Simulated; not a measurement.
# Ag5S4PCl2, PBE: a self-consistent calculation at fixed positions

Program: an electronic-structure code (development build), plane waves with its own PAW datasets. The cell is disordered. It was generated, and needn't be a real material.

## Input

Lengths are in Å, energies in eV and positions fractional. Keys for the starting density, mixing and convergence are left out.

```yaml
crystal:
  lattice:
    - [7.059925, -0.495542, 0.181904]
    - [-1.164692, 6.795231, 0.082427]
    - [-0.342352, -0.116125, 5.580831]
  atoms:
    - { symbol: Ag, position: [0.636095, 0.897623, 0.52393] }
    - { symbol: Ag, position: [0.247661, 0.622538, 0.298671] }
    - { symbol: Ag, position: [0.812779, 0.63684, 0.215665] }
    - { symbol: Ag, position: [0.401682, 0.537074, 0.809061] }
    - { symbol: Ag, position: [0.831764, 0.264472, 0.944676] }
    - { symbol: S, position: [0.84631, 0.634, 0.718668] }
    - { symbol: S, position: [0.200342, 0.83988, 0.716737] }
    - { symbol: P, position: [0.57715, 0.89835, 0.02552] }
    - { symbol: S, position: [0.312907, 0.098309, 0.058283] }
    - { symbol: S, position: [0.482355, 0.196176, 0.653907] }
    - { symbol: Cl, position: [0.126274, 0.182728, 0.684407] }
    - { symbol: Cl, position: [0.996475, 0.043641, 0.283398] }
kpoints:
  mp_grid: { grid: [3, 3, 3], shift: [0.5, 0.5, 0.0] }
magnetization:
  spin_polarized: false
scf:
  occupations: { method: fermi_dirac }
  lower_state_search: "off"
hamiltonian:
  pseudopotentials: { kind: paw }
  xc: pbe
basis:
  ecutwfc: 420
```

## Result

- Free energy: -44469.1769 eV per cell, -3705.7647 eV per atom (its zero depends on the PAW datasets)
- Energy extrapolated to zero smearing: -44469.0549 eV per cell
- Valence electrons: 138
- k-points at the start of the run: 14
- Spin: not polarised

Electrons near each atom are the smooth valence density's integral over a sphere (radii in Å: Ag 1.40, S 1.32, P 1.39, Cl 1.28). The spheres may overlap, only waves up to 11 Å⁻¹ are summed, and the values aren't ionic charges.

| Atom | Electrons |
|---|---|
| Ag 1 | 17.90 |
| Ag 2 | 17.80 |
| Ag 3 | 17.85 |
| Ag 4 | 17.88 |
| Ag 5 | 17.85 |
| S 6 | 5.03 |
| S 7 | 5.01 |
| P 8 | 4.09 |
| S 9 | 4.99 |
| S 10 | 5.08 |
| Cl 11 | 6.23 |
| Cl 12 | 6.15 |

Long-wave Fourier components of the smooth valence density, as its integral over the cell times exp(-iG·r), in electrons:

| h k l | d, Å | Re | Im |
|---|---|---|---|
| 1 0 0 | 6.874 | -5.83 | 8.66 |
| 0 1 0 | 6.698 | -11.6 | 17.9 |
| 0 0 1 | 5.589 | 3.68 | 1.99 |
| 1 -1 0 | 5.492 | -2.41 | 22.5 |
| 1 0 -1 | 4.412 | 4.50 | 22.6 |
| 1 1 0 | 4.313 | 2.75 | 0.33 |
| 0 1 -1 | 4.305 | -36.1 | -24.1 |
| 0 1 1 | 4.278 | 6.47 | -16.4 |
| 1 0 1 | 4.265 | 13.0 | -11.7 |
| 1 -1 -1 | 3.962 | 3.65 | -14.6 |
| 1 -1 1 | 3.874 | -15.2 | -4.15 |
| 1 1 -1 | 3.458 | 15.5 | -26.1 |
| 2 0 0 | 3.437 | -25.4 | 18.8 |
| 2 -1 0 | 3.403 | 6.02 | -19.6 |

This state isn't known to be the ground state.
